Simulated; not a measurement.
# Au2H4La2, r2SCAN: a self-consistent calculation at fixed positions

Program: an electronic-structure code (development build), plane waves with its own PAW datasets. The cell is a known structure type with other elements put in, at an estimated volume. It was generated, and needn't be a real material.

## Input

Lengths are in Å, energies in eV and positions fractional. Keys for the starting density, mixing and convergence are left out.

```yaml
crystal:
  lattice:
    - [4.003434, 0.0, 0.0]
    - [2.001717, -4.726142, 0.0]
    - [0.0, 0.0, -6.631703]
  atoms:
    - { symbol: Au, position: [0.78901, 0.42198, 0.75] }
    - { symbol: Au, position: [0.21099, 0.57802, 0.25] }
    - { symbol: H, position: [0.36479, 0.27042, 0.94911] }
    - { symbol: H, position: [0.63521, 0.72958, 0.44911] }
    - { symbol: H, position: [0.63521, 0.72958, 0.05089] }
    - { symbol: H, position: [0.36479, 0.27042, 0.55089] }
    - { symbol: La, position: [0.07562, 0.84876, 0.75] }
    - { symbol: La, position: [0.92438, 0.15124, 0.25] }
kpoints:
  mp_grid: { grid: [5, 4, 3], shift: [0.5, 0.0, 0.5] }
magnetization:
  spin_polarized: false
scf:
  occupations: { method: cold, width: 0.0403 }
  lower_state_search: "off"
hamiltonian:
  pseudopotentials: { kind: paw }
  xc: r2scan
basis:
  ecutwfc: 500
```

## Result

- Free energy: -38919.7843 eV per cell, -4864.9730 eV per atom (its zero depends on the PAW datasets)
- Energy extrapolated to zero smearing: -38919.7844 eV per cell
- Valence electrons: 64
- k-points at the start of the run: 22
- Spin: not polarised

Electrons near each atom are the smooth valence density's integral over a sphere (radii in Å: Au 1.40, H 0.66, La 1.40). The spheres may overlap, only waves up to 11 Å⁻¹ are summed, and the values aren't ionic charges.

| Atom | Electrons |
|---|---|
| Au 1 | 18.01 |
| Au 2 | 18.01 |
| H 3 | 0.56 |
| H 4 | 0.56 |
| H 5 | 0.56 |
| H 6 | 0.56 |
| La 7 | 8.27 |
| La 8 | 8.27 |

Long-wave Fourier components of the smooth valence density, as its integral over the cell times exp(-iG·r), in electrons:

| h k l | d, Å | Re | Im |
|---|---|---|---|
| 0 1 0 | 4.726 | -19.9 | 0.00 |
| 0 1 1 | 3.849 | 5.12 | 0.00 |
| 0 1 -1 | 3.849 | -5.12 | 0.00 |
| 1 0 0 | 3.686 | 14.0 | 0.00 |
| 1 1 0 | 3.686 | 14.0 | 0.00 |
| 0 0 2 | 3.316 | -32.3 | 0.00 |
| 1 0 1 | 3.222 | -19.4 | 0.00 |
| 1 0 -1 | 3.222 | 19.4 | 0.00 |
| 1 1 1 | 3.222 | 19.5 | 0.00 |
| 1 1 -1 | 3.222 | -19.5 | 0.00 |
| 0 1 2 | 2.714 | 14.7 | 0.00 |
| 0 1 -2 | 2.714 | 14.7 | 0.00 |
| 1 2 0 | 2.476 | -10.3 | 0.00 |
| 1 -1 0 | 2.476 | -10.3 | 0.00 |

This state isn't known to be the ground state.
